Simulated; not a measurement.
# Mn2P2Li2, PBE: a self-consistent calculation at fixed positions

Program: an electronic-structure code (development build), plane waves with its own PAW datasets. The cell is strained, with displaced atoms. It was generated, and needn't be a real material.

## Input

Lengths are in Å, energies in eV and positions fractional. Keys for the starting density, mixing and convergence are left out.

```yaml
crystal:
  lattice:
    - [4.220766, -0.043086, 0.098552]
    - [-0.043086, 4.258938, 0.015353]
    - [0.142045, 0.022129, 6.022331]
  atoms:
    - { symbol: Mn, position: [0.008126, 0.971124, 0.97334] }
    - { symbol: Mn, position: [0.493593, 0.531023, 0.98774] }
    - { symbol: P, position: [0.042344, 0.548972, 0.781006] }
    - { symbol: P, position: [0.508805, 0.993847, 0.215848] }
    - { symbol: Li, position: [0.015304, 0.947728, 0.489016] }
    - { symbol: Li, position: [0.454146, 0.480907, 0.491443] }
kpoints:
  mp_grid: { grid: [4, 4, 3], shift: [0.5, 0.0, 0.0] }
magnetization:
  spin_polarized: false
scf:
  occupations: { method: fermi_dirac }
  lower_state_search: "off"
hamiltonian:
  pseudopotentials: { kind: paw }
  xc: pbe
basis:
  ecutwfc: 420
```

## Result

- Free energy: -9718.9025 eV per cell, -1619.8171 eV per atom (its zero depends on the PAW datasets)
- Energy extrapolated to zero smearing: -9718.7567 eV per cell
- Valence electrons: 46
- k-points at the start of the run: 24
- Spin: not polarised

Electrons near each atom are the smooth valence density's integral over a sphere (radii in Å: Mn 1.40, P 1.39, Li 1.40). The spheres may overlap, only waves up to 11 Å⁻¹ are summed, and the values aren't ionic charges.

| Atom | Electrons |
|---|---|
| Mn 1 | 14.46 |
| Mn 2 | 14.38 |
| P 3 | 4.78 |
| P 4 | 4.49 |
| Li 5 | 2.68 |
| Li 6 | 2.67 |

Long-wave Fourier components of the smooth valence density, as its integral over the cell times exp(-iG·r), in electrons:

| h k l | d, Å | Re | Im |
|---|---|---|---|
| 0 0 1 | 6.017 | 23.4 | 3.01 |
| 0 1 0 | 4.258 | 0.07 | 6.19 |
| 1 0 0 | 4.217 | -0.02 | -2.63 |
| 1 0 1 | 3.532 | 0.61 | 5.28 |
| 0 1 1 | 3.489 | -1.08 | 0.46 |
| 0 1 -1 | 3.463 | 1.17 | 7.46 |
| 1 0 -1 | 3.379 | -1.03 | -5.59 |
| 1 -1 0 | 3.027 | 20.1 | -0.33 |
| 0 0 2 | 3.009 | 20.3 | 5.39 |
| 1 1 0 | 2.966 | 20.6 | 1.97 |
| 1 -1 1 | 2.736 | 15.4 | 2.59 |
| 1 1 1 | 2.702 | 14.4 | 1.18 |
| 1 -1 -1 | 2.675 | 14.4 | -1.57 |
| 1 1 -1 | 2.620 | 15.7 | -3.45 |

This state isn't known to be the ground state.
